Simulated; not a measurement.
# Rh6As4Os, PBEsol: a self-consistent calculation at fixed positions

Program: an electronic-structure code (development build), plane waves with its own PAW datasets. The cell is a known structure type with other elements put in, at an estimated volume. It was generated, and needn't be a real material.

## Input

Lengths are in Å, energies in eV and positions fractional. Keys for the starting density, mixing and convergence are left out.

```yaml
crystal:
  lattice:
    - [7.15762, 0.0, 0.0]
    - [-3.57881, 6.198681, 0.0]
    - [0.0, 0.0, 3.728796]
  atoms:
    - { symbol: Rh, position: [0.1996, 0.8004, 0.5] }
    - { symbol: Rh, position: [0.6008, 0.8004, 0.5] }
    - { symbol: Rh, position: [0.1996, 0.3992, 0.5] }
    - { symbol: As, position: [0.8119, 0.1881, 0.5] }
    - { symbol: As, position: [0.3762, 0.1881, 0.5] }
    - { symbol: As, position: [0.8119, 0.6238, 0.5] }
    - { symbol: As, position: [0.3333, 0.6667, 0.0] }
    - { symbol: Os, position: [0.0, 0.0, 0.0] }
    - { symbol: Rh, position: [0.5345, 0.4655, 0.0] }
    - { symbol: Rh, position: [0.931, 0.4655, 0.0] }
    - { symbol: Rh, position: [0.5345, 0.069, 0.0] }
kpoints:
  mp_grid: { grid: [3, 3, 5], shift: [0.0, 0.0, 0.0] }
magnetization:
  spin_polarized: false
scf:
  occupations: { method: fermi_dirac }
  lower_state_search: "off"
hamiltonian:
  pseudopotentials: { kind: paw }
  xc: pbesol
basis:
  ecutwfc: 420
```

## Result

- Free energy: -68536.7664 eV per cell, -6230.6151 eV per atom (its zero depends on the PAW datasets)
- Energy extrapolated to zero smearing: -68536.5727 eV per cell
- Valence electrons: 178
- k-points at the start of the run: 12
- Spin: not polarised

Electrons near each atom are the smooth valence density's integral over a sphere (radii in Å: Rh 1.40, As 1.40, Os 1.40). The spheres may overlap, only waves up to 11 Å⁻¹ are summed, and the values aren't ionic charges.

| Atom | Electrons |
|---|---|
| Rh 1 | 16.52 |
| Rh 2 | 16.52 |
| Rh 3 | 16.52 |
| As 4 | 14.45 |
| As 5 | 14.45 |
| As 6 | 14.45 |
| As 7 | 14.77 |
| Os 8 | 14.35 |
| Rh 9 | 16.48 |
| Rh 10 | 16.48 |
| Rh 11 | 16.48 |

Long-wave Fourier components of the smooth valence density, as its integral over the cell times exp(-iG·r), in electrons:

| h k l | d, Å | Re | Im |
|---|---|---|---|
| 0 1 0 | 6.199 | -10.8 | 3.13 |
| 1 0 0 | 6.199 | -10.8 | -3.13 |
| 1 -1 0 | 6.199 | -10.8 | 3.13 |
| 0 0 1 | 3.729 | -11.6 | 0.00 |
| 1 1 0 | 3.579 | -2.47 | 0.00 |
| 1 -2 0 | 3.579 | -2.46 | 0.01 |
| 2 -1 0 | 3.579 | -2.46 | 0.01 |
| 0 1 1 | 3.195 | -5.75 | -3.35 |
| 0 1 -1 | 3.195 | -5.75 | -3.35 |
| 1 0 1 | 3.195 | -5.75 | 3.35 |
| 1 0 -1 | 3.195 | -5.75 | 3.35 |
| 1 -1 1 | 3.195 | -5.76 | -3.35 |
| 1 -1 -1 | 3.195 | -5.76 | -3.35 |
| 0 2 0 | 3.099 | 2.44 | -8.94 |

This state isn't known to be the ground state.
